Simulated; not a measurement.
# K2CdSe2O6, PBE: a self-consistent calculation at fixed positions

Program: an electronic-structure code (development build), plane waves with its own PAW datasets. The cell is strained, with displaced atoms. It was generated, and needn't be a real material.

## Input

Lengths are in Å, energies in eV and positions fractional. Keys for the starting density, mixing and convergence are left out.

```yaml
crystal:
  lattice:
    - [5.531514, -0.028762, -0.022577]
    - [-2.790666, 4.993011, 0.08462]
    - [-0.008423, -3.225212, 6.435868]
  atoms:
    - { symbol: K, position: [0.787705, 0.614818, 0.421903] }
    - { symbol: K, position: [0.193019, 0.386488, 0.587828] }
    - { symbol: Cd, position: [0.004412, 0.002707, 0.000824] }
    - { symbol: Se, position: [0.620399, 0.264156, 0.866674] }
    - { symbol: Se, position: [0.368762, 0.755069, 0.12779] }
    - { symbol: O, position: [0.737865, 0.999829, 0.753706] }
    - { symbol: O, position: [0.740197, 0.479959, 0.757994] }
    - { symbol: O, position: [0.270302, 0.025524, 0.754181] }
    - { symbol: O, position: [0.254177, 0.975621, 0.240901] }
    - { symbol: O, position: [0.719373, 0.971415, 0.2415] }
    - { symbol: O, position: [0.276596, 0.504749, 0.229071] }
kpoints:
  mp_grid: { grid: [4, 4, 3], shift: [0.5, 0.0, 0.5] }
magnetization:
  spin_polarized: false
scf:
  occupations: { method: fermi_dirac }
  lower_state_search: "off"
hamiltonian:
  pseudopotentials: { kind: paw }
  xc: pbe
basis:
  ecutwfc: 420
```

## Result

- Free energy: -25671.1614 eV per cell, -2333.7419 eV per atom (its zero depends on the PAW datasets)
- Energy extrapolated to zero smearing: -25671.1614 eV per cell
- Valence electrons: 106
- k-points at the start of the run: 24
- Spin: not polarised

Electrons near each atom are the smooth valence density's integral over a sphere (radii in Å: K 1.40, Cd 1.40, Se 1.40, O 0.95). The spheres may overlap, only waves up to 11 Å⁻¹ are summed, and the values aren't ionic charges.

| Atom | Electrons |
|---|---|
| K 1 | 7.85 |
| K 2 | 7.83 |
| Cd 3 | 18.66 |
| Se 4 | 17.04 |
| Se 5 | 17.18 |
| O 6 | 5.63 |
| O 7 | 5.88 |
| O 8 | 5.76 |
| O 9 | 5.82 |
| O 10 | 5.76 |
| O 11 | 5.74 |

Long-wave Fourier components of the smooth valence density, as its integral over the cell times exp(-iG·r), in electrons:

| h k l | d, Å | Re | Im |
|---|---|---|---|
| 0 0 1 | 6.482 | 26.2 | 0.71 |
| 0 1 -1 | 4.788 | -2.19 | 1.33 |
| 1 -1 0 | 4.734 | 3.27 | -1.38 |
| 1 0 0 | 4.681 | -1.37 | -0.82 |
| 0 1 0 | 4.484 | 16.2 | 0.24 |
| 1 -1 1 | 4.308 | 17.6 | -0.34 |
| 1 0 -1 | 4.302 | 17.9 | -2.30 |
| 1 -1 -1 | 3.472 | -16.8 | -1.11 |
| 1 0 1 | 3.434 | -15.6 | -1.44 |
| 0 1 -2 | 3.428 | -15.9 | 1.62 |
| 0 0 2 | 3.241 | -9.76 | -1.84 |
| 0 1 1 | 3.109 | 42.0 | -1.15 |
| 1 0 -2 | 3.015 | 43.7 | 0.58 |
| 1 -1 2 | 3.005 | 41.9 | 1.79 |

This state isn't known to be the ground state.
